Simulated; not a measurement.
# Rb3Cl6Sc, a composed functional: a self-consistent calculation at fixed positions

Program: an electronic-structure code (development build), plane waves with its own PAW datasets. The cell is strained, with displaced atoms. It was generated, and needn't be a real material.

## Input

Lengths are in Å, energies in eV and positions fractional. Keys for the starting density, mixing and convergence are left out.

```yaml
crystal:
  lattice:
    - [0.015282, 5.393428, 5.258395]
    - [5.404531, -0.110779, 5.384456]
    - [5.488051, 5.603009, -0.194299]
  atoms:
    - { symbol: Rb, position: [0.220626, 0.271489, 0.245896] }
    - { symbol: Rb, position: [0.730299, 0.761053, 0.760853] }
    - { symbol: Rb, position: [0.498435, 0.476964, 0.509152] }
    - { symbol: Cl, position: [0.21524, 0.803772, 0.791966] }
    - { symbol: Cl, position: [0.731483, 0.239952, 0.772371] }
    - { symbol: Cl, position: [0.755601, 0.232306, 0.224143] }
    - { symbol: Cl, position: [0.249497, 0.778965, 0.220079] }
    - { symbol: Cl, position: [0.772379, 0.817972, 0.203227] }
    - { symbol: Cl, position: [0.223498, 0.233163, 0.78392] }
    - { symbol: Sc, position: [0.974292, 0.007762, 0.044212] }
kpoints:
  mp_grid: { grid: [3, 3, 3], shift: [0.0, 0.5, 0.0] }
magnetization:
  spin_polarized: false
scf:
  occupations: { method: fermi_dirac }
  lower_state_search: "off"
hamiltonian:
  pseudopotentials: { kind: paw }
  xc: { exchange: r2scan, correlation: pbe }
basis:
  ecutwfc: 500
```

## Result

- Free energy: -18497.3347 eV per cell, -1849.7335 eV per atom (its zero depends on the PAW datasets)
- Energy extrapolated to zero smearing: -18497.3347 eV per cell
- Valence electrons: 80
- k-points at the start of the run: 14
- Spin: not polarised

Electrons near each atom are the smooth valence density's integral over a sphere (radii in Å: Rb 1.40, Cl 1.28, Sc 1.40). The spheres may overlap, only waves up to 11 Å⁻¹ are summed, and the values aren't ionic charges.

| Atom | Electrons |
|---|---|
| Rb 1 | 7.44 |
| Rb 2 | 7.44 |
| Rb 3 | 7.56 |
| Cl 4 | 6.29 |
| Cl 5 | 6.27 |
| Cl 6 | 6.38 |
| Cl 7 | 6.28 |
| Cl 8 | 6.40 |
| Cl 9 | 6.29 |
| Sc 10 | 9.91 |

Long-wave Fourier components of the smooth valence density, as its integral over the cell times exp(-iG·r), in electrons:

| h k l | d, Å | Re | Im |
|---|---|---|---|
| 0 0 1 | 6.501 | 10.1 | -1.82 |
| 0 1 0 | 6.370 | 9.00 | -2.41 |
| 1 1 1 | 6.202 | 6.78 | -2.64 |
| 1 0 0 | 6.181 | 4.96 | 1.44 |
| 1 0 1 | 5.546 | 13.9 | -3.05 |
| 0 1 1 | 5.438 | 14.6 | -0.65 |
| 1 1 0 | 5.411 | 14.6 | 2.65 |
| 0 1 -1 | 3.991 | 15.9 | 3.83 |
| 1 1 2 | 3.917 | 14.9 | -2.98 |
| 1 0 -1 | 3.858 | 14.5 | 4.72 |
| 1 -1 0 | 3.849 | 14.2 | 2.24 |
| 1 2 1 | 3.813 | 16.3 | 2.42 |
| 2 1 1 | 3.765 | 14.1 | 2.73 |
| 1 0 2 | 3.407 | 3.43 | -2.36 |

This state isn't known to be the ground state.
